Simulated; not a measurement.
# Th16N16, PBE: a self-consistent calculation at fixed positions

Program: an electronic-structure code (development build), plane waves with its own PAW datasets. The cell is disordered. It was generated, and needn't be a real material.

## Input

Lengths are in Å, energies in eV and positions fractional. Keys for the starting density, mixing and convergence are left out.

```yaml
crystal:
  lattice:
    - [8.140737, -1.451639, 0.006401]
    - [0.428927, 8.723268, 2.108404]
    - [-0.900939, -0.581518, 8.257231]
  atoms:
    - { symbol: Th, position: [0.803926, 0.180863, 0.635964] }
    - { symbol: Th, position: [0.804551, 0.999585, 0.998677] }
    - { symbol: Th, position: [0.992702, 0.777655, 0.267795] }
    - { symbol: Th, position: [0.348741, 0.769344, 0.504148] }
    - { symbol: Th, position: [0.85131, 0.295166, 0.186283] }
    - { symbol: Th, position: [0.749165, 0.494876, 0.840625] }
    - { symbol: Th, position: [0.545961, 0.084758, 0.348192] }
    - { symbol: Th, position: [0.07622, 0.736816, 0.831535] }
    - { symbol: Th, position: [0.49598, 0.187401, 0.873277] }
    - { symbol: Th, position: [0.003591, 0.506672, 0.562964] }
    - { symbol: Th, position: [0.743194, 0.822236, 0.612523] }
    - { symbol: Th, position: [0.24017, 0.276113, 0.224486] }
    - { symbol: Th, position: [0.419102, 0.417436, 0.54018] }
    - { symbol: Th, position: [0.095667, 0.014231, 0.527493] }
    - { symbol: Th, position: [0.5068, 0.570569, 0.144336] }
    - { symbol: Th, position: [0.329657, 0.888027, 0.096703] }
    - { symbol: "N", position: [0.989513, 0.058049, 0.237496] }
    - { symbol: "N", position: [0.174838, 0.247249, 0.653544] }
    - { symbol: "N", position: [0.348037, 0.996261, 0.71219] }
    - { symbol: "N", position: [0.764319, 0.710329, 0.99749] }
    - { symbol: "N", position: [0.614879, 0.838434, 0.184093] }
    - { symbol: "N", position: [0.270406, 0.549833, 0.712577] }
    - { symbol: "N", position: [0.694455, 0.562946, 0.538471] }
    - { symbol: "N", position: [0.527723, 0.91058, 0.887854] }
    - { symbol: "N", position: [0.233016, 0.366272, 0.895113] }
    - { symbol: "N", position: [0.542078, 0.013653, 0.652894] }
    - { symbol: "N", position: [0.059181, 0.399803, 0.972499] }
    - { symbol: "N", position: [0.19534, 0.181599, 0.857444] }
    - { symbol: "N", position: [0.806619, 0.566267, 0.149323] }
    - { symbol: "N", position: [0.685256, 0.722162, 0.350511] }
    - { symbol: "N", position: [0.453692, 0.524858, 0.81623] }
    - { symbol: "N", position: [0.595826, 0.74354, 0.868204] }
kpoints:
  mp_grid: { grid: [3, 2, 3], shift: [0.5, 0.0, 0.0] }
magnetization:
  spin_polarized: false
scf:
  occupations: { method: fermi_dirac }
  lower_state_search: "off"
hamiltonian:
  pseudopotentials: { kind: paw }
  xc: pbe
basis:
  ecutwfc: 420
```

## Result

- Free energy: -217867.9874 eV per cell, -6808.3746 eV per atom (its zero depends on the PAW datasets)
- Energy extrapolated to zero smearing: -217867.5211 eV per cell
- Valence electrons: 272
- k-points at the start of the run: 10
- Spin: not polarised

Electrons near each atom are the smooth valence density's integral over a sphere (radii in Å: Th 1.40, N 1.02). The spheres may overlap, only waves up to 11 Å⁻¹ are summed, and the values aren't ionic charges.

| Atom | Electrons |
|---|---|
| Th 1 | 8.81 |
| Th 2 | 8.77 |
| Th 3 | 8.75 |
| Th 4 | 8.76 |
| Th 5 | 8.72 |
| Th 6 | 8.83 |
| Th 7 | 8.78 |
| Th 8 | 8.69 |
| Th 9 | 8.77 |
| Th 10 | 8.72 |
| Th 11 | 8.84 |
| Th 12 | 8.70 |
| Th 13 | 8.73 |
| Th 14 | 8.82 |
| Th 15 | 8.64 |
| Th 16 | 8.79 |
| N 17 | 4.81 |
| N 18 | 4.70 |
| N 19 | 4.68 |
| N 20 | 4.82 |
| N 21 | 4.78 |
| N 22 | 4.79 |
| N 23 | 4.73 |
| N 24 | 4.75 |
| N 25 | 4.59 |
| N 26 | 4.77 |
| N 27 | 4.62 |
| N 28 | 4.64 |
| N 29 | 4.78 |
| N 30 | 4.70 |
| N 31 | 4.67 |
| N 32 | 4.72 |

Long-wave Fourier components of the smooth valence density, as its integral over the cell times exp(-iG·r), in electrons:

| h k l | d, Å | Re | Im |
|---|---|---|---|
| 0 1 0 | 8.815 | 4.33 | 10.1 |
| 0 0 1 | 8.196 | 1.86 | 15.7 |
| 1 0 0 | 8.183 | -11.6 | 9.45 |
| 0 1 1 | 6.509 | 1.34 | -8.54 |
| 1 -1 0 | 6.357 | 11.1 | 5.01 |
| 1 0 -1 | 6.022 | -10.5 | 14.8 |
| 1 1 0 | 5.693 | -19.8 | -7.76 |
| 0 1 -1 | 5.598 | -7.25 | 7.55 |
| 1 0 1 | 5.584 | 3.48 | 0.90 |
| 1 -1 -1 | 5.485 | 1.33 | 7.60 |
| 1 1 1 | 4.776 | -18.3 | -10.9 |
| 1 -1 1 | 4.661 | 1.31 | -3.94 |
| 1 1 -1 | 4.581 | -0.19 | 1.99 |
| 0 2 0 | 4.408 | 0.71 | -0.55 |

This state isn't known to be the ground state.
